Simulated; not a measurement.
# Tl6Pb2O2, r2SCAN: a self-consistent calculation at fixed positions

Program: an electronic-structure code (development build), plane waves with its own PAW datasets. The cell is a known structure type with other elements put in, at an estimated volume. It was generated, and needn't be a real material.

## Input

Lengths are in Å, energies in eV and positions fractional. Keys for the starting density, mixing and convergence are left out.

```yaml
crystal:
  lattice:
    - [3.488632, 6.042488, 0.0]
    - [-3.488632, 6.042488, 0.0]
    - [0.0, 0.0, 6.209114]
  atoms:
    - { symbol: Tl, position: [0.16078, 0.16078, 0.25] }
    - { symbol: Tl, position: [0.83922, 0.32156, 0.75] }
    - { symbol: Tl, position: [0.67844, 0.16078, 0.25] }
    - { symbol: Tl, position: [0.83922, 0.83922, 0.75] }
    - { symbol: Tl, position: [0.16078, 0.67844, 0.25] }
    - { symbol: Tl, position: [0.32156, 0.83922, 0.75] }
    - { symbol: Pb, position: [0.66667, 0.66666, 0.25] }
    - { symbol: Pb, position: [0.33333, 0.33334, 0.75] }
    - { symbol: O, position: [0.0, 0.0, 0.0] }
    - { symbol: O, position: [0.0, 0.0, 0.5] }
kpoints:
  mp_grid: { grid: [3, 3, 3], shift: [0.0, 0.0, 0.5] }
magnetization:
  spin_polarized: false
scf:
  occupations: { method: fermi_dirac }
  lower_state_search: "off"
hamiltonian:
  pseudopotentials: { kind: paw }
  xc: r2scan
basis:
  ecutwfc: 500
```

## Result

- Free energy: -93727.7108 eV per cell, -9372.7711 eV per atom (its zero depends on the PAW datasets)
- Energy extrapolated to zero smearing: -93727.6154 eV per cell
- Valence electrons: 118
- k-points at the start of the run: 6
- Spin: not polarised

Electrons near each atom are the smooth valence density's integral over a sphere (radii in Å: Tl 1.40, Pb 1.40, O 0.95). The spheres may overlap, only waves up to 11 Å⁻¹ are summed, and the values aren't ionic charges.

| Atom | Electrons |
|---|---|
| Tl 1 | 11.22 |
| Tl 2 | 11.22 |
| Tl 3 | 11.22 |
| Tl 4 | 11.22 |
| Tl 5 | 11.22 |
| Tl 6 | 11.22 |
| Pb 7 | 11.91 |
| Pb 8 | 11.91 |
| O 9 | 5.58 |
| O 10 | 5.58 |

Long-wave Fourier components of the smooth valence density, as its integral over the cell times exp(-iG·r), in electrons:

| h k l | d, Å | Re | Im |
|---|---|---|---|
| 1 1 0 | 6.043 | 13.2 | 0.00 |
| 0 1 0 | 6.043 | 13.2 | 0.00 |
| 1 0 0 | 6.043 | 13.2 | 0.00 |
| 1 1 1 | 4.330 | -2.46 | 0.00 |
| 1 1 -1 | 4.330 | 2.46 | 0.00 |
| 0 1 1 | 4.330 | 2.46 | 0.00 |
| 0 1 -1 | 4.330 | -2.46 | 0.00 |
| 1 0 1 | 4.330 | 2.46 | 0.00 |
| 1 0 -1 | 4.330 | -2.46 | 0.00 |
| 1 2 0 | 3.489 | 11.1 | 0.00 |
| 2 1 0 | 3.489 | 11.1 | 0.00 |
| 1 -1 0 | 3.489 | 11.1 | 0.00 |
| 0 0 2 | 3.105 | -49.4 | 0.00 |
| 2 2 0 | 3.021 | -19.2 | 0.00 |

This state isn't known to be the ground state.
